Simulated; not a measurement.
# Fe4P4, PBEsol +U: a self-consistent calculation at fixed positions

Program: an electronic-structure code (development build), plane waves with its own PAW datasets. The cell matches entry 9017753 of the Crystallography Open Database, at 0.973 times its volume per atom.

## Input

Lengths are in Å, energies in eV and positions fractional. Keys for the starting density, mixing and convergence are left out.

```yaml
crystal:
  lattice:
    - [5.0522803, 0.0, 0.0]
    - [0.0, 3.22121264, 0.0]
    - [0.0, 0.0, 5.64281943]
  atoms:
    - { symbol: Fe, position: [0.0015, 0.25, 0.2007] }
    - { symbol: Fe, position: [0.4985, 0.75, 0.7007] }
    - { symbol: Fe, position: [0.5015, 0.25, 0.2993] }
    - { symbol: Fe, position: [0.9985, 0.75, 0.7993] }
    - { symbol: P, position: [0.1926, 0.25, 0.5775] }
    - { symbol: P, position: [0.3074, 0.75, 0.0775] }
    - { symbol: P, position: [0.6926, 0.25, 0.9225] }
    - { symbol: P, position: [0.8074, 0.75, 0.4225] }
kpoints:
  mp_grid: { grid: [4, 6, 3], shift: [0.0, 0.5, 0.0] }
magnetization:
  spin_polarized: true
scf:
  occupations: { method: fermi_dirac }
hamiltonian:
  pseudopotentials: { kind: paw }
  xc: pbesol
  hubbard:
    projectors: all-electron-ortho-atomic
    sites: [{ species: Fe, l: d, u: 4.31, j: 0.54 }]
total_charge: 1
basis:
  ecutwfc: 420
```

## Result

- Free energy: -20764.6619 eV per cell, -2595.5827 eV per atom (its zero depends on the PAW datasets)
- Energy extrapolated to zero smearing: -20764.6133 eV per cell
- Valence electrons: 83
- k-points at the start of the run: 36 (the crystal's symmetry wasn't imposed)
- Spin: collinear
- Total spin moment of the cell: about 0.0 μB

Electrons near each atom are the smooth valence density's integral over a sphere (radii in Å: Fe 1.40, P 1.39). The spheres may overlap, only waves up to 11 Å⁻¹ are summed, and the values aren't ionic charges. The spin moments are the program's own, from other spheres that don't overlap.

| Atom | Electrons | Spin moment, μB |
|---|---|---|
| Fe 1 | 16.45 | -1.85 |
| Fe 2 | 16.45 | -1.85 |
| Fe 3 | 16.45 | 1.85 |
| Fe 4 | 16.45 | 1.85 |
| P 5 | 5.06 | -0.01 |
| P 6 | 5.06 | -0.01 |
| P 7 | 5.06 | 0.01 |
| P 8 | 5.06 | 0.01 |

Long-wave Fourier components of the smooth valence density, as its integral over the cell times exp(-iG·r), in electrons:

| h k l | d, Å | Re | Im |
|---|---|---|---|
| 1 0 1 | 3.764 | 12.4 | 0.00 |
| 1 0 -1 | 3.764 | 12.4 | 0.00 |
| 0 0 2 | 2.821 | -32.7 | 0.00 |
| 0 1 1 | 2.797 | -39.1 | 0.00 |
| 0 1 -1 | 2.797 | 39.1 | 0.00 |
| 2 0 0 | 2.526 | 37.6 | 0.00 |
| 1 0 2 | 2.463 | -3.15 | 0.00 |
| 1 0 -2 | 2.463 | 3.15 | 0.00 |
| 1 1 1 | 2.447 | 3.14 | 0.00 |
| 1 1 -1 | 2.447 | 3.14 | 0.00 |
| 1 -1 1 | 2.447 | -3.14 | 0.00 |
| 1 -1 -1 | 2.447 | -3.14 | 0.00 |
| 2 0 1 | 2.306 | 0.30 | 0.00 |
| 2 0 -1 | 2.306 | -0.30 | 0.00 |

This state isn't known to be the ground state.
